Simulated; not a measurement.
# CrKP2S7, PBE: a self-consistent calculation at fixed positions

Program: an electronic-structure code (development build), plane waves with its own PAW datasets. The cell matches entry 1526724 of the Crystallography Open Database, at 1.049 times its volume per atom.

## Input

Lengths are in Å, energies in eV and positions fractional. Keys for the starting density, mixing and convergence are left out.

```yaml
crystal:
  lattice:
    - [4.325603, 4.869288, 0.0]
    - [4.325603, -4.869288, 0.0]
    - [0.889485, 0.0, -6.344309]
  atoms:
    - { symbol: Cr, position: [0.5, 0.5, 0.0] }
    - { symbol: K, position: [0.0962, 0.9038, 0.5] }
    - { symbol: P, position: [0.0484, 0.3548, 0.9204] }
    - { symbol: P, position: [0.6452, 0.9516, 0.0796] }
    - { symbol: S, position: [0.8191, 0.4725, 0.769] }
    - { symbol: S, position: [0.5275, 0.1809, 0.231] }
    - { symbol: S, position: [0.5124, 0.8556, 0.8219] }
    - { symbol: S, position: [0.1444, 0.4876, 0.1781] }
    - { symbol: S, position: [0.3128, 0.3676, 0.7164] }
    - { symbol: S, position: [0.6324, 0.6872, 0.2836] }
    - { symbol: S, position: [0.9772, 0.0228, 0.0] }
kpoints:
  mp_grid: { grid: [3, 3, 3], shift: [0.5, 0.5, 0.0] }
magnetization:
  spin_polarized: false
scf:
  occupations: { method: fermi_dirac, width: 0.022 }
  lower_state_search: "off"
hamiltonian:
  pseudopotentials: { kind: paw }
  xc: pbe
basis:
  ecutwfc: 420
```

## Result

- Free energy: -12745.9042 eV per cell, -1158.7186 eV per atom (its zero depends on the PAW datasets)
- Energy extrapolated to zero smearing: -12745.8923 eV per cell
- Valence electrons: 75
- k-points at the start of the run: 10
- Spin: not polarised

Electrons near each atom are the smooth valence density's integral over a sphere (radii in Å: Cr 1.40, K 1.40, P 1.39, S 1.32). The spheres may overlap, only waves up to 11 Å⁻¹ are summed, and the values aren't ionic charges.

| Atom | Electrons |
|---|---|
| Cr 1 | 13.27 |
| K 2 | 7.79 |
| P 3 | 5.46 |
| P 4 | 5.46 |
| S 5 | 5.42 |
| S 6 | 5.42 |
| S 7 | 5.40 |
| S 8 | 5.40 |
| S 9 | 5.41 |
| S 10 | 5.41 |
| S 11 | 5.45 |

Long-wave Fourier components of the smooth valence density, as its integral over the cell times exp(-iG·r), in electrons:

| h k l | d, Å | Re | Im |
|---|---|---|---|
| 0 1 0 | 6.433 | -10.1 | 0.76 |
| 1 0 0 | 6.433 | -10.1 | -0.76 |
| 0 0 1 | 6.344 | 20.2 | 0.00 |
| 1 -1 0 | 4.869 | 14.4 | 3.91 |
| 0 1 1 | 4.772 | -9.94 | -8.50 |
| 1 0 1 | 4.772 | -9.94 | 8.50 |
| 0 1 -1 | 4.298 | -13.7 | -1.73 |
| 1 0 -1 | 4.298 | -13.7 | 1.73 |
| 1 1 0 | 4.284 | 5.88 | 0.00 |
| 1 -1 1 | 3.863 | 6.88 | 12.2 |
| 1 -1 -1 | 3.863 | 6.88 | 12.2 |
| 1 1 1 | 3.804 | 9.53 | 0.00 |
| 1 1 -1 | 3.342 | -2.28 | 0.00 |
| 0 2 0 | 3.216 | 16.1 | 9.85 |

This state isn't known to be the ground state.
